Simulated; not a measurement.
# Hf8O16, PBE +U: a self-consistent calculation at fixed positions

Program: an electronic-structure code (development build), plane waves with its own PAW datasets. The cell is a crystal's, with a point defect. It was generated, and needn't be a real material.

## Input

Lengths are in Å, energies in eV and positions fractional. Keys for the starting density, mixing and convergence are left out.

```yaml
crystal:
  lattice:
    - [0.0, 5.14197306, 5.14197306]
    - [5.14197306, 0.0, 5.14197306]
    - [5.14197306, 5.14197306, 0.0]
  atoms:
    - { symbol: Hf, position: [0.005081908, 0.005081908, 0.005081908] }
    - { symbol: Hf, position: [0.005081908, 0.005081908, 0.484754275] }
    - { symbol: Hf, position: [0.005081908, 0.484754275, 0.005081908] }
    - { symbol: Hf, position: [0.0, 0.5, 0.5] }
    - { symbol: Hf, position: [0.484754275, 0.005081908, 0.005081908] }
    - { symbol: Hf, position: [0.5, 0.0, 0.5] }
    - { symbol: Hf, position: [0.5, 0.5, 0.0] }
    - { symbol: Hf, position: [0.5, 0.5, 0.5] }
    - { symbol: O, position: [0.125, 0.125, 0.125] }
    - { symbol: O, position: [0.125, 0.125, 0.625] }
    - { symbol: O, position: [0.125, 0.625, 0.125] }
    - { symbol: O, position: [0.125, 0.625, 0.625] }
    - { symbol: O, position: [0.625, 0.125, 0.125] }
    - { symbol: O, position: [0.625, 0.125, 0.625] }
    - { symbol: O, position: [0.625, 0.625, 0.125] }
    - { symbol: O, position: [0.625, 0.625, 0.625] }
    - { symbol: O, position: [0.375, 0.375, 0.375] }
    - { symbol: O, position: [0.375, 0.375, 0.875] }
    - { symbol: O, position: [0.375, 0.875, 0.375] }
    - { symbol: O, position: [0.375, 0.875, 0.875] }
    - { symbol: O, position: [0.875, 0.375, 0.375] }
    - { symbol: O, position: [0.875, 0.375, 0.875] }
    - { symbol: O, position: [0.875, 0.875, 0.375] }
    - { symbol: O, position: [0.875, 0.875, 0.875], spin: 1.0 }
kpoints:
  mp_grid: { grid: [3, 3, 3], shift: [0.0, 0.0, 0.0] }
magnetization:
  spin_polarized: true
scf:
  occupations: { method: fermi_dirac, width: 0.0871 }
hamiltonian:
  pseudopotentials: { kind: paw }
  xc: pbe
  hubbard:
    projectors: all-electron-ortho-atomic
    sites: [{ species: O, l: p, u_eff: 7.23 }]
basis:
  ecutwfc: 420
total_charge: 1
```

## Result

- Free energy: -134859.3838 eV per cell, -5619.1410 eV per atom (its zero depends on the PAW datasets)
- Energy extrapolated to zero smearing: -134859.3838 eV per cell
- Valence electrons: 303
- k-points at the start of the run: 14 (the crystal's symmetry wasn't imposed)
- Spin: collinear

Electrons near each atom are the smooth valence density's integral over a sphere (radii in Å: Hf 1.40, O 0.95). The spheres may overlap, only waves up to 11 Å⁻¹ are summed, and the values aren't ionic charges. The spin moments are the program's own, from other spheres that don't overlap.

| Atom | Electrons | Spin moment, μB |
|---|---|---|
| Hf 1 | 23.82 | 0.00 |
| Hf 2 | 23.82 | 0.00 |
| Hf 3 | 23.82 | 0.00 |
| Hf 4 | 23.79 | 0.00 |
| Hf 5 | 23.82 | 0.00 |
| Hf 6 | 23.79 | 0.00 |
| Hf 7 | 23.79 | 0.00 |
| Hf 8 | 23.79 | 0.00 |
| O 9 | 5.95 | 0.02 |
| O 10 | 5.86 | 0.00 |
| O 11 | 5.85 | 0.08 |
| O 12 | 5.86 | 0.00 |
| O 13 | 5.86 | 0.00 |
| O 14 | 5.85 | 0.08 |
| O 15 | 5.86 | 0.00 |
| O 16 | 5.88 | 0.00 |
| O 17 | 5.87 | 0.02 |
| O 18 | 5.89 | 0.00 |
| O 19 | 5.89 | 0.00 |
| O 20 | 5.89 | 0.00 |
| O 21 | 5.89 | 0.00 |
| O 22 | 5.89 | 0.00 |
| O 23 | 5.89 | 0.00 |
| O 24 | 5.59 | 0.78 |

Long-wave Fourier components of the smooth valence density, as its integral over the cell times exp(-iG·r), in electrons:

| h k l | d, Å | Re | Im |
|---|---|---|---|
| 0 0 1 | 5.937 | -0.13 | -4.43 |
| 0 1 0 | 5.937 | -0.13 | -4.43 |
| 1 0 0 | 5.937 | -0.13 | -4.43 |
| 1 1 1 | 5.937 | 0.13 | -4.43 |
| 0 1 1 | 5.142 | 0.00 | -5.78 |
| 1 0 1 | 5.142 | 0.00 | -5.62 |
| 1 1 0 | 5.142 | 0.00 | -5.78 |
| 0 1 -1 | 3.636 | 0.08 | 0.00 |
| 1 0 -1 | 3.636 | -0.09 | 0.00 |
| 1 1 2 | 3.636 | -0.08 | 0.00 |
| 1 2 1 | 3.636 | 0.09 | 0.00 |
| 1 -1 0 | 3.636 | 0.08 | 0.00 |
| 2 1 1 | 3.636 | -0.08 | 0.00 |
| 0 1 2 | 3.101 | -0.15 | -1.31 |

This state isn't known to be the ground state.
